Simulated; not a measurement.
# Ca2Te2, PBE: a self-consistent calculation at fixed positions

Program: an electronic-structure code (development build), plane waves with its own PAW datasets. The cell is strained, with displaced atoms. It was generated, and needn't be a real material.

## Input

Lengths are in Å, energies in eV and positions fractional. Keys for the starting density, mixing and convergence are left out.

```yaml
crystal:
  lattice:
    - [-3.203813, -0.02493, 3.193542]
    - [3.257049, 0.185712, 3.246778]
    - [0.210642, 6.183606, 0.160782]
  atoms:
    - { symbol: Ca, position: [0.016511, 0.983092, 0.998495] }
    - { symbol: Ca, position: [0.503256, 0.555615, 0.449504] }
    - { symbol: Te, position: [0.015538, 0.017245, 0.50213] }
    - { symbol: Te, position: [0.500018, 0.478841, 0.994745] }
kpoints:
  mp_grid: { grid: [4, 4, 3], shift: [0.0, 0.5, 0.5] }
magnetization:
  spin_polarized: false
scf:
  occupations: { method: fermi_dirac }
  lower_state_search: "off"
hamiltonian:
  pseudopotentials: { kind: paw }
  xc: pbe
basis:
  ecutwfc: 420
```

## Result

- Free energy: -17599.9296 eV per cell, -4399.9824 eV per atom (its zero depends on the PAW datasets)
- Energy extrapolated to zero smearing: -17599.9296 eV per cell
- Valence electrons: 52
- k-points at the start of the run: 24
- Spin: not polarised

Electrons near each atom are the smooth valence density's integral over a sphere (radii in Å: Ca 1.40, Te 1.40). The spheres may overlap, only waves up to 11 Å⁻¹ are summed, and the values aren't ionic charges.

| Atom | Electrons |
|---|---|
| Ca 1 | 8.40 |
| Ca 2 | 8.43 |
| Te 3 | 14.24 |
| Te 4 | 14.26 |

Long-wave Fourier components of the smooth valence density, as the integral over the cell of the density times exp(-iG·r), in electrons:

| h k l | d, Å | Re | Im |
|---|---|---|---|
| 0 0 1 | 6.168 | 0.40 | -1.87 |
| 0 1 0 | 4.587 | 0.43 | 0.29 |
| 1 0 0 | 4.523 | -0.10 | -1.84 |
| 0 1 1 | 3.836 | -9.34 | 0.06 |
| 1 0 -1 | 3.667 | -9.55 | -1.60 |
| 1 0 1 | 3.628 | -9.34 | 2.15 |
| 0 1 -1 | 3.543 | -10.2 | -3.39 |
| 1 -1 0 | 3.225 | 31.4 | -0.55 |
| 1 1 0 | 3.217 | 31.1 | -2.84 |
| 0 0 2 | 3.084 | 29.5 | 3.85 |
| 1 -1 -1 | 2.938 | -0.24 | -2.96 |
| 1 1 1 | 2.913 | 0.10 | 3.81 |
| 1 1 -1 | 2.795 | 1.33 | 5.90 |
| 1 -1 1 | 2.783 | 0.92 | -5.09 |

This state isn't known to be the ground state.
